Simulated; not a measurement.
# TbBi2O5, PBEsol: a self-consistent calculation at fixed positions

Program: an electronic-structure code (development build), plane waves with its own PAW datasets. The cell is a known structure type with other elements put in, then strained and with its atoms displaced. It was generated, and needn't be a real material.

## Input

Lengths are in Å, energies in eV and positions fractional. Keys for the starting density, mixing and convergence are left out.

```yaml
crystal:
  lattice:
    - [3.672559, 0.007317, -0.126021]
    - [0.007317, 3.666746, -0.003218]
    - [-0.290774, -0.007425, 8.76516]
  atoms:
    - { symbol: Tb, position: [0.014454, 0.996068, 0.002638] }
    - { symbol: Bi, position: [0.509653, 0.504535, 0.715858] }
    - { symbol: Bi, position: [0.506005, 0.502585, 0.285155] }
    - { symbol: O, position: [0.02862, 0.016956, 0.505862] }
    - { symbol: O, position: [0.513912, 0.008573, 0.83872] }
    - { symbol: O, position: [0.002599, 0.524776, 0.837141] }
    - { symbol: O, position: [0.506901, 0.032144, 0.161218] }
    - { symbol: O, position: [0.995028, 0.504679, 0.165382] }
kpoints:
  mp_grid: { grid: [5, 5, 2], shift: [0.5, 0.0, 0.0] }
magnetization:
  spin_polarized: false
scf:
  occupations: { method: fermi_dirac }
  lower_state_search: "off"
hamiltonian:
  pseudopotentials: { kind: paw }
  xc: pbesol
basis:
  ecutwfc: 420
```

## Result

- Free energy: -37119.8468 eV per cell, -4639.9809 eV per atom (its zero depends on the PAW datasets)
- Energy extrapolated to zero smearing: -37119.4369 eV per cell
- Valence electrons: 79
- k-points at the start of the run: 26
- Spin: not polarised

Electrons near each atom are the smooth valence density's integral over a sphere (radii in Å: Tb 1.40, Bi 1.40, O 0.95). The spheres may overlap, only waves up to 11 Å⁻¹ are summed, and the values aren't ionic charges.

| Atom | Electrons |
|---|---|
| Tb 1 | 17.09 |
| Bi 2 | 12.96 |
| Bi 3 | 12.98 |
| O 4 | 5.30 |
| O 5 | 5.76 |
| O 6 | 5.76 |
| O 7 | 5.78 |
| O 8 | 5.77 |

Long-wave Fourier components of the smooth valence density, as its integral over the cell times exp(-iG·r), in electrons:

| h k l | d, Å | Re | Im |
|---|---|---|---|
| 0 0 1 | 8.750 | 17.9 | -0.10 |
| 0 0 2 | 4.375 | -8.92 | -0.67 |
| 0 1 0 | 3.667 | -0.45 | -0.12 |
| 1 0 0 | 3.666 | -0.46 | -0.47 |
| 1 0 -1 | 3.466 | 12.0 | -0.04 |
| 0 1 -1 | 3.384 | 13.1 | 0.40 |
| 0 1 1 | 3.380 | 10.7 | 0.65 |
| 1 0 1 | 3.303 | 11.3 | -0.16 |
| 0 0 3 | 2.917 | -1.33 | 0.03 |
| 1 0 -2 | 2.908 | 29.0 | -2.06 |
| 0 1 -2 | 2.812 | 29.8 | 0.33 |
| 0 1 2 | 2.808 | 27.6 | -1.09 |
| 1 0 2 | 2.721 | 27.1 | -3.26 |
| 1 1 0 | 2.598 | 11.3 | -0.50 |

This state isn't known to be the ground state.
